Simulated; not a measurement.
# Tm2Te4Cu2, PBE: a self-consistent calculation at fixed positions

Program: an electronic-structure code (development build), plane waves with its own PAW datasets. The cell is a known structure type with other elements put in, then strained and with its atoms displaced. It was generated, and needn't be a real material.

## Input

Lengths are in Å, energies in eV and positions fractional. Keys for the starting density, mixing and convergence are left out.

```yaml
crystal:
  lattice:
    - [4.175623, 0.007826, 0.054001]
    - [0.007826, 4.184223, 0.007074]
    - [0.137006, 0.017947, 10.749147]
  atoms:
    - { symbol: Tm, position: [0.305302, 0.241162, 0.26338] }
    - { symbol: Tm, position: [0.742362, 0.790543, 0.746382] }
    - { symbol: Te, position: [0.774569, 0.218019, 0.992369] }
    - { symbol: Te, position: [0.237899, 0.718913, 0.014539] }
    - { symbol: Te, position: [0.728003, 0.795231, 0.31494] }
    - { symbol: Te, position: [0.268023, 0.182282, 0.66621] }
    - { symbol: Cu, position: [0.772813, 0.236217, 0.531887] }
    - { symbol: Cu, position: [0.269244, 0.757978, 0.499839] }
kpoints:
  mp_grid: { grid: [4, 4, 2], shift: [0.5, 0.0, 0.0] }
magnetization:
  spin_polarized: false
scf:
  occupations: { method: fermi_dirac }
  lower_state_search: "off"
hamiltonian:
  pseudopotentials: { kind: paw }
  xc: pbe
basis:
  ecutwfc: 420
```

## Result

- Free energy: -66995.9739 eV per cell, -8374.4967 eV per atom (its zero depends on the PAW datasets)
- Energy extrapolated to zero smearing: -66995.6484 eV per cell
- Valence electrons: 148
- k-points at the start of the run: 16
- Spin: not polarised

Electrons near each atom are the smooth valence density's integral over a sphere (radii in Å: Tm 1.40, Te 1.40, Cu 1.40). The spheres may overlap, only waves up to 11 Å⁻¹ are summed, and the values aren't ionic charges.

| Atom | Electrons |
|---|---|
| Tm 1 | 21.01 |
| Tm 2 | 21.01 |
| Te 3 | 14.18 |
| Te 4 | 14.15 |
| Te 5 | 14.27 |
| Te 6 | 14.37 |
| Cu 7 | 18.47 |
| Cu 8 | 18.41 |

Long-wave Fourier components of the smooth valence density, as its integral over the cell times exp(-iG·r), in electrons:

| h k l | d, Å | Re | Im |
|---|---|---|---|
| 0 0 1 | 10.746 | -22.4 | 2.26 |
| 0 0 2 | 5.373 | 4.21 | -7.27 |
| 0 1 0 | 4.184 | 16.3 | 0.13 |
| 1 0 0 | 4.175 | -7.16 | 0.93 |
| 1 0 1 | 3.925 | -15.2 | 8.57 |
| 0 1 1 | 3.903 | -17.4 | 6.86 |
| 0 1 -1 | 3.895 | 5.52 | -3.73 |
| 1 0 -1 | 3.858 | 23.3 | -3.56 |
| 0 0 3 | 3.582 | 19.0 | 10.7 |
| 1 0 2 | 3.338 | 0.81 | -6.12 |
| 0 1 2 | 3.307 | -22.0 | -2.24 |
| 0 1 -2 | 3.296 | 7.56 | 0.90 |
| 1 0 -2 | 3.256 | 19.8 | -2.47 |
| 1 1 0 | 2.961 | -1.42 | 5.91 |

This state isn't known to be the ground state.
